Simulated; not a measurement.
# Na4O8Mn2Ge2, r2SCAN: a self-consistent calculation at fixed positions

Program: an electronic-structure code (development build), plane waves with its own PAW datasets. The cell is a known structure type with other elements put in, at an estimated volume. It was generated, and needn't be a real material.

## Input

Lengths are in Å, energies in eV and positions fractional. Keys for the starting density, mixing and convergence are left out.

```yaml
crystal:
  lattice:
    - [5.35494746, 0.0, 0.0]
    - [-0.00102586, 7.21444582, 0.0]
    - [0.0, 0.0, 5.63451098]
  atoms:
    - { symbol: Na, position: [0.4842, 0.2504, 0.3212] }
    - { symbol: Na, position: [0.9842, 0.7504, 0.6788] }
    - { symbol: O, position: [0.9246, 0.2229, 0.3818] }
    - { symbol: O, position: [0.4246, 0.7229, 0.6182] }
    - { symbol: O, position: [0.4215, 0.5471, 0.1547] }
    - { symbol: O, position: [0.9215, 0.0471, 0.8453] }
    - { symbol: O, position: [0.3664, 0.9518, 0.2047] }
    - { symbol: O, position: [0.8664, 0.4518, 0.7953] }
    - { symbol: Na, position: [0.9967, 0.4862, 0.1804] }
    - { symbol: Na, position: [0.4967, 0.9862, 0.8196] }
    - { symbol: Mn, position: [0.0, 0.0, 0.1855] }
    - { symbol: Mn, position: [0.5, 0.5, 0.8145] }
    - { symbol: O, position: [0.8346, 0.7733, 0.2925] }
    - { symbol: O, position: [0.3346, 0.2733, 0.7075] }
    - { symbol: Ge, position: [0.0061, 0.2451, 0.6845] }
    - { symbol: Ge, position: [0.5061, 0.7451, 0.3155] }
kpoints:
  mp_grid: { grid: [4, 3, 3], shift: [0.5, 0.5, 0.0] }
magnetization:
  spin_polarized: false
scf:
  occupations: { method: gaussian, width: 0.1583 }
  lower_state_search: "off"
hamiltonian:
  pseudopotentials: { kind: paw }
  xc: r2scan
basis:
  ecutwfc: 500
```

## Result

- Free energy: -26918.8579 eV per cell, -1682.4286 eV per atom (its zero depends on the PAW datasets)
- Energy extrapolated to zero smearing: -26918.7832 eV per cell
- Valence electrons: 142
- k-points at the start of the run: 12
- Spin: not polarised

Electrons near each atom are the smooth valence density's integral over a sphere (radii in Å: Na 1.40, O 0.95, Mn 1.40, Ge 1.40). The spheres may overlap, only waves up to 11 Å⁻¹ are summed, and the values aren't ionic charges.

| Atom | Electrons |
|---|---|
| Na 1 | 8.37 |
| Na 2 | 8.37 |
| O 3 | 5.77 |
| O 4 | 5.77 |
| O 5 | 5.78 |
| O 6 | 5.78 |
| O 7 | 5.76 |
| O 8 | 5.76 |
| Na 9 | 8.45 |
| Na 10 | 8.45 |
| Mn 11 | 14.74 |
| Mn 12 | 14.74 |
| O 13 | 5.77 |
| O 14 | 5.77 |
| Ge 15 | 14.89 |
| Ge 16 | 14.89 |

Long-wave Fourier components of the smooth valence density, as its integral over the cell times exp(-iG·r), in electrons:

| h k l | d, Å | Re | Im |
|---|---|---|---|
| 0 0 1 | 5.635 | -1.20 | 0.00 |
| 0 1 1 | 4.441 | 14.5 | -12.4 |
| 0 1 -1 | 4.441 | -14.5 | 12.4 |
| 1 -1 0 | 4.300 | 17.5 | 16.5 |
| 1 1 0 | 4.300 | 11.9 | -18.5 |
| 1 0 1 | 3.882 | 0.04 | 0.72 |
| 1 0 -1 | 3.882 | -0.04 | -0.72 |
| 0 2 0 | 3.607 | -0.54 | 0.85 |
| 1 -1 1 | 3.418 | 2.89 | -5.04 |
| 1 -1 -1 | 3.418 | 2.89 | -5.04 |
| 1 1 1 | 3.418 | 5.45 | 4.05 |
| 1 1 -1 | 3.418 | 5.45 | 4.05 |
| 0 2 1 | 3.038 | 42.5 | 1.56 |
| 0 2 -1 | 3.038 | 42.5 | 1.56 |

This state isn't known to be the ground state.
